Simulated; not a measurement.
# RbScS2, r2SCAN: a self-consistent calculation at fixed positions

Program: an electronic-structure code (development build), plane waves with its own PAW datasets. The cell matches entry 2020008 of the Crystallography Open Database, at 1.023 times its volume per atom.

## Input

Lengths are in Å, energies in eV and positions fractional. Keys for the starting density, mixing and convergence are left out.

```yaml
crystal:
  lattice:
    - [1.929613, 3.342187, 0.0]
    - [-1.929613, 3.342187, 0.0]
    - [0.0, -2.228121, 7.609826]
  atoms:
    - { symbol: Rb, position: [0.0, 0.0, 0.0] }
    - { symbol: Sc, position: [0.5, 0.5, 0.5] }
    - { symbol: S, position: [0.22811, 0.22811, 0.68433] }
    - { symbol: S, position: [0.77189, 0.77189, 0.31567] }
kpoints:
  mp_grid: { grid: [5, 5, 3], shift: [0.5, 0.5, 0.0] }
magnetization:
  spin_polarized: false
scf:
  occupations: { method: gaussian, width: 0.0911 }
  lower_state_search: "off"
hamiltonian:
  pseudopotentials: { kind: paw }
  xc: r2scan
basis:
  ecutwfc: 500
```

## Result

- Free energy: -7238.2148 eV per cell, -1809.5537 eV per atom (its zero depends on the PAW datasets)
- Energy extrapolated to zero smearing: -7238.2148 eV per cell
- Valence electrons: 32
- k-points at the start of the run: 24
- Spin: not polarised

Electrons near each atom are the smooth valence density's integral over a sphere (radii in Å: Rb 1.40, Sc 1.40, S 1.32). The spheres may overlap, only waves up to 11 Å⁻¹ are summed, and the values aren't ionic charges.

| Atom | Electrons |
|---|---|
| Rb 1 | 7.49 |
| Sc 2 | 9.41 |
| S 3 | 5.41 |
| S 4 | 5.41 |

Long-wave Fourier components of the smooth valence density, as its integral over the cell times exp(-iG·r), in electrons:

| h k l | d, Å | Re | Im |
|---|---|---|---|
| 0 0 1 | 7.610 | -6.42 | 0.00 |
| 0 0 2 | 3.805 | 7.56 | 0.00 |
| 1 1 -1 | 3.307 | -1.13 | 0.00 |
| 0 1 0 | 3.307 | -1.13 | 0.00 |
| 1 0 0 | 3.307 | -1.13 | 0.00 |
| 1 1 0 | 3.208 | 5.30 | 0.00 |
| 0 1 -1 | 3.208 | 5.30 | 0.00 |
| 1 0 -1 | 3.208 | 5.30 | 0.00 |
| 0 1 1 | 2.884 | 14.3 | 0.00 |
| 1 1 -2 | 2.884 | 14.3 | 0.00 |
| 1 0 1 | 2.884 | 14.3 | 0.00 |
| 0 1 -2 | 2.697 | 0.66 | 0.00 |
| 1 1 1 | 2.697 | 0.66 | 0.00 |
| 1 0 -2 | 2.697 | 0.66 | 0.00 |

This state isn't known to be the ground state.
